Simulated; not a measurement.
# F4In, PBE: a self-consistent calculation at fixed positions

Program: an electronic-structure code (development build), plane waves with its own PAW datasets. The cell is a known structure type with other elements put in, then strained and with its atoms displaced. It was generated, and needn't be a real material.

## Input

Lengths are in Å, energies in eV and positions fractional. Keys for the starting density, mixing and convergence are left out.

```yaml
crystal:
  lattice:
    - [-2.823302, 2.732128, 2.921867]
    - [2.865736, -2.72038, 2.952553]
    - [2.853512, 2.75059, -2.910119]
  atoms:
    - { symbol: F, position: [0.325055, 0.385097, 0.364587] }
    - { symbol: F, position: [0.651205, 0.98628, 0.981073] }
    - { symbol: F, position: [0.98245, 0.995815, 0.594565] }
    - { symbol: F, position: [0.995201, 0.639099, 0.009975] }
    - { symbol: In, position: [0.006106, 0.020807, 0.009833] }
kpoints:
  mp_grid: { grid: [5, 4, 5], shift: [0.0, 0.0, 0.0] }
magnetization:
  spin_polarized: false
scf:
  occupations: { method: tetrahedron }
  lower_state_search: "off"
hamiltonian:
  pseudopotentials: { kind: paw }
  xc: pbe
basis:
  ecutwfc: 420
```

## Result

- Free energy: -8824.8234 eV per cell, -1764.9647 eV per atom (its zero depends on the PAW datasets)
- Valence electrons: 41
- k-points at the start of the run: 51
- Spin: not polarised

Electrons near each atom are the smooth valence density's integral over a sphere (radii in Å: F 0.96, In 1.40). The spheres may overlap, only waves up to 11 Å⁻¹ are summed, and the values aren't ionic charges.

| Atom | Electrons |
|---|---|
| F 1 | 6.75 |
| F 2 | 6.87 |
| F 3 | 6.61 |
| F 4 | 6.66 |
| In 5 | 13.44 |

Long-wave Fourier components of the smooth valence density, as its integral over the cell times exp(-iG·r), in electrons:

| h k l | d, Å | Re | Im |
|---|---|---|---|
| 0 1 0 | 4.128 | 12.8 | 0.17 |
| 1 0 -1 | 4.068 | 13.5 | 3.73 |
| 1 0 0 | 4.016 | 14.9 | 0.05 |
| 0 1 -1 | 4.000 | 12.0 | -0.72 |
| 0 0 1 | 3.979 | 12.0 | -1.38 |
| 1 -1 0 | 3.936 | 13.8 | 4.06 |
| 1 1 -1 | 2.937 | -6.51 | -0.54 |
| 1 -1 -1 | 2.859 | -6.85 | 0.72 |
| 1 -1 1 | 2.741 | -5.86 | -1.88 |
| 1 1 0 | 2.378 | 3.30 | 11.3 |
| 0 2 -1 | 2.362 | 2.47 | -11.0 |
| 0 1 1 | 2.349 | 3.80 | 10.7 |
| 1 1 -2 | 2.348 | 6.13 | 12.0 |
| 2 0 -1 | 2.346 | 4.35 | -11.7 |

This state isn't known to be the ground state.
